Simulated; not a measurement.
# Sn3H, PBE: a self-consistent calculation at fixed positions

Program: an electronic-structure code (development build), plane waves with its own PAW datasets. The cell is a crystal's, with a point defect. It was generated, and needn't be a real material.

## Input

Lengths are in Å, energies in eV and positions fractional. Keys for the starting density, mixing and convergence are left out.

```yaml
crystal:
  lattice:
    - [-2.815167, 2.695615, 4.462423]
    - [2.846378, -2.741782, 1.534756]
    - [2.665046, 2.537367, 1.49244]
  atoms:
    - { symbol: Sn, position: [0.045372, 0.001809, 0.005073] }
    - { symbol: Sn, position: [0.497724, 0.476806, 0.978486] }
    - { symbol: H, position: [0.12576, 0.62067, 0.534856] }
    - { symbol: Sn, position: [0.635319, 0.130456, 0.526957] }
kpoints:
  mp_grid: { grid: [4, 5, 5], shift: [0.0, 0.0, 0.5] }
magnetization:
  spin_polarized: false
scf:
  occupations: { method: fermi_dirac }
  lower_state_search: "off"
hamiltonian:
  pseudopotentials: { kind: paw }
  xc: pbe
basis:
  ecutwfc: 420
```

## Result

- Free energy: -18086.0173 eV per cell, -4521.5043 eV per atom (its zero depends on the PAW datasets)
- Energy extrapolated to zero smearing: -18085.9861 eV per cell
- Valence electrons: 43
- k-points at the start of the run: 51
- Spin: not polarised

Electrons near each atom are the smooth valence density's integral over a sphere (radii in Å: Sn 1.40, H 0.66). The spheres may overlap, only waves up to 11 Å⁻¹ are summed, and the values aren't ionic charges.

| Atom | Electrons |
|---|---|
| Sn 1 | 12.13 |
| Sn 2 | 12.42 |
| H 3 | 0.51 |
| Sn 4 | 12.35 |

Long-wave Fourier components of the smooth valence density, as its integral over the cell times exp(-iG·r), in electrons:

| h k l | d, Å | Re | Im |
|---|---|---|---|
| 1 0 0 | 5.241 | -7.37 | 4.56 |
| 1 -1 0 | 3.935 | 8.60 | -3.65 |
| 0 1 0 | 3.819 | 6.07 | -8.09 |
| 0 0 1 | 3.679 | 8.75 | 2.74 |
| 1 0 1 | 3.649 | 4.09 | -11.7 |
| 0 1 1 | 3.136 | -3.96 | 3.71 |
| 1 -1 -1 | 2.743 | 22.5 | -2.59 |
| 2 -1 0 | 2.737 | 3.21 | -8.37 |
| 1 1 1 | 2.642 | 11.6 | -7.79 |
| 1 -1 1 | 2.635 | 21.7 | -3.72 |
| 1 1 0 | 2.623 | 14.6 | 6.86 |
| 1 0 -1 | 2.622 | 4.85 | -5.08 |
| 2 0 0 | 2.620 | 12.2 | -11.4 |
| 2 0 1 | 2.589 | 15.0 | 4.58 |

This state isn't known to be the ground state.
